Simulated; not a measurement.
# BaFeAg2S4, a composed functional: a self-consistent calculation at fixed positions

Program: an electronic-structure code (development build), plane waves with its own PAW datasets. The cell is a known structure type with other elements put in, at an estimated volume. It was generated, and needn't be a real material.

## Input

Lengths are in Å, energies in eV and positions fractional. Keys for the starting density, mixing and convergence are left out.

```yaml
crystal:
  lattice:
    - [-3.46314914, 3.94420977, 3.33049336]
    - [3.46314914, -3.94420977, 3.33049336]
    - [3.46314914, 3.94420977, -3.33049336]
  atoms:
    - { symbol: Ba, position: [0.0, 0.0, 0.0] }
    - { symbol: Fe, position: [0.5, 0.0, 0.5] }
    - { symbol: Ag, position: [0.2041, 0.5, 0.7041] }
    - { symbol: Ag, position: [0.7959, 0.5, 0.2959] }
    - { symbol: S, position: [0.5335, 0.3959, 0.5262] }
    - { symbol: S, position: [0.8697, 0.0073, 0.4738] }
    - { symbol: S, position: [0.4665, 0.9927, 0.8624] }
    - { symbol: S, position: [0.1303, 0.6041, 0.1376] }
kpoints:
  mp_grid: { grid: [4, 4, 4], shift: [0.0, 0.0, 0.0] }
magnetization:
  spin_polarized: false
scf:
  occupations: { method: methfessel_paxton, width: 0.0258 }
  lower_state_search: "off"
hamiltonian:
  pseudopotentials: { kind: paw }
  xc: { exchange: rpbe, correlation: lyp }
basis:
  ecutwfc: 420
```

## Result

- Free energy: -29262.0330 eV per cell, -3657.7541 eV per atom (its zero depends on the PAW datasets)
- Energy extrapolated to zero smearing: -29262.0330 eV per cell
- Valence electrons: 88
- k-points at the start of the run: 18
- Spin: not polarised

Electrons near each atom are the smooth valence density's integral over a sphere (radii in Å: Ba 1.40, Fe 1.40, Ag 1.40, S 1.32). The spheres may overlap, only waves up to 11 Å⁻¹ are summed, and the values aren't ionic charges.

| Atom | Electrons |
|---|---|
| Ba 1 | 7.37 |
| Fe 2 | 15.59 |
| Ag 3 | 18.09 |
| Ag 4 | 18.09 |
| S 5 | 5.37 |
| S 6 | 5.37 |
| S 7 | 5.37 |
| S 8 | 5.37 |

Long-wave Fourier components of the smooth valence density, as its integral over the cell times exp(-iG·r), in electrons:

| h k l | d, Å | Re | Im |
|---|---|---|---|
| 0 0 1 | 5.205 | -19.8 | 0.00 |
| 1 -1 0 | 5.205 | -19.8 | 0.00 |
| 0 1 -1 | 5.089 | -0.88 | 0.00 |
| 1 0 0 | 5.089 | -0.88 | 0.00 |
| 0 1 0 | 4.801 | -10.1 | 0.00 |
| 1 0 -1 | 4.801 | -10.1 | 0.00 |
| 1 -1 1 | 3.944 | -14.5 | 0.00 |
| 1 -1 -1 | 3.463 | 34.1 | 0.00 |
| 1 1 -1 | 3.330 | 32.9 | 0.00 |
| 0 1 -2 | 3.048 | 35.8 | -8.39 |
| 1 0 1 | 3.048 | 35.8 | -8.39 |
| 1 -2 1 | 3.048 | 35.8 | -8.39 |
| 2 -1 0 | 3.048 | 35.8 | 8.39 |
| 0 1 1 | 2.863 | 0.11 | 5.28 |

This state isn't known to be the ground state.
